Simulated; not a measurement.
# Fe2O6Sr2, r2SCAN +U: a self-consistent calculation at fixed positions

Program: an electronic-structure code (development build), plane waves with its own PAW datasets. The cell is a known structure type with other elements put in, at an estimated volume. It was generated, and needn't be a real material.

## Input

Lengths are in Å, energies in eV and positions fractional. Keys for the starting density, mixing and convergence are left out.

```yaml
crystal:
  lattice:
    - [3.88835369, 0.0, 0.0]
    - [0.0, 3.88835369, 0.0]
    - [0.0, 0.0, 7.77670738]
  atoms:
    - { symbol: Fe, position: [0.0, 0.0, 0.0], spin: 4.0 }
    - { symbol: Fe, position: [0.0, 0.0, 0.5], spin: 4.0 }
    - { symbol: O, position: [0.5, 0.0, 0.0] }
    - { symbol: O, position: [0.5, 0.0, 0.5] }
    - { symbol: O, position: [0.0, 0.5, 0.0] }
    - { symbol: O, position: [0.0, 0.5, 0.5] }
    - { symbol: O, position: [0.0, 0.0, 0.25] }
    - { symbol: O, position: [0.0, 0.0, 0.75] }
    - { symbol: Sr, position: [0.5, 0.5, 0.25] }
    - { symbol: Sr, position: [0.5, 0.5, 0.75] }
kpoints:
  mp_grid: { grid: [5, 5, 3], shift: [0.5, 0.5, 0.0] }
magnetization:
  spin_polarized: true
scf:
  occupations: { method: fermi_dirac }
hamiltonian:
  pseudopotentials: { kind: paw }
  xc: r2scan
  hubbard:
    sites: [{ species: Fe, l: d, u_eff: 2.16 }]
    projectors: all-electron-ortho-atomic
basis:
  ecutwfc: 500
```

## Result

- Free energy: -19498.2189 eV per cell, -1949.8219 eV per atom (its zero depends on the PAW datasets)
- Energy extrapolated to zero smearing: -19498.1933 eV per cell
- Valence electrons: 88
- k-points at the start of the run: 12
- Spin: collinear
- Total spin moment of the cell: about 8.1 μB

Electrons near each atom are the smooth valence density's integral over a sphere (radii in Å: Fe 1.40, O 0.95, Sr 1.40). The spheres may overlap, only waves up to 11 Å⁻¹ are summed, and the values aren't ionic charges. The spin moments are the program's own, from other spheres that don't overlap.

| Atom | Electrons | Spin moment, μB |
|---|---|---|
| Fe 1 | 16.31 | 3.52 |
| Fe 2 | 16.31 | 3.52 |
| O 3 | 5.70 | 0.07 |
| O 4 | 5.70 | 0.07 |
| O 5 | 5.70 | 0.07 |
| O 6 | 5.70 | 0.07 |
| O 7 | 5.70 | 0.08 |
| O 8 | 5.70 | 0.08 |
| Sr 9 | 8.04 | 0.00 |
| Sr 10 | 8.04 | 0.00 |

Long-wave Fourier components of the smooth valence density, as its integral over the cell times exp(-iG·r), in electrons:

| h k l | d, Å | Re | Im |
|---|---|---|---|
| 0 0 2 | 3.888 | 23.2 | 0.00 |
| 0 1 0 | 3.888 | 23.2 | 0.00 |
| 1 0 0 | 3.888 | 23.2 | 0.00 |
| 0 1 2 | 2.749 | 20.8 | 0.00 |
| 0 1 -2 | 2.749 | 20.8 | 0.00 |
| 1 0 2 | 2.749 | 20.8 | 0.00 |
| 1 0 -2 | 2.749 | 20.8 | 0.00 |
| 1 1 0 | 2.749 | 20.8 | 0.00 |
| 1 -1 0 | 2.749 | 20.8 | 0.00 |
| 1 1 2 | 2.245 | -8.69 | 0.00 |
| 1 1 -2 | 2.245 | -8.69 | 0.00 |
| 1 -1 2 | 2.245 | -8.69 | 0.00 |
| 1 -1 -2 | 2.245 | -8.69 | 0.00 |
| 0 0 4 | 1.944 | 37.8 | 0.00 |

This state isn't known to be the ground state.
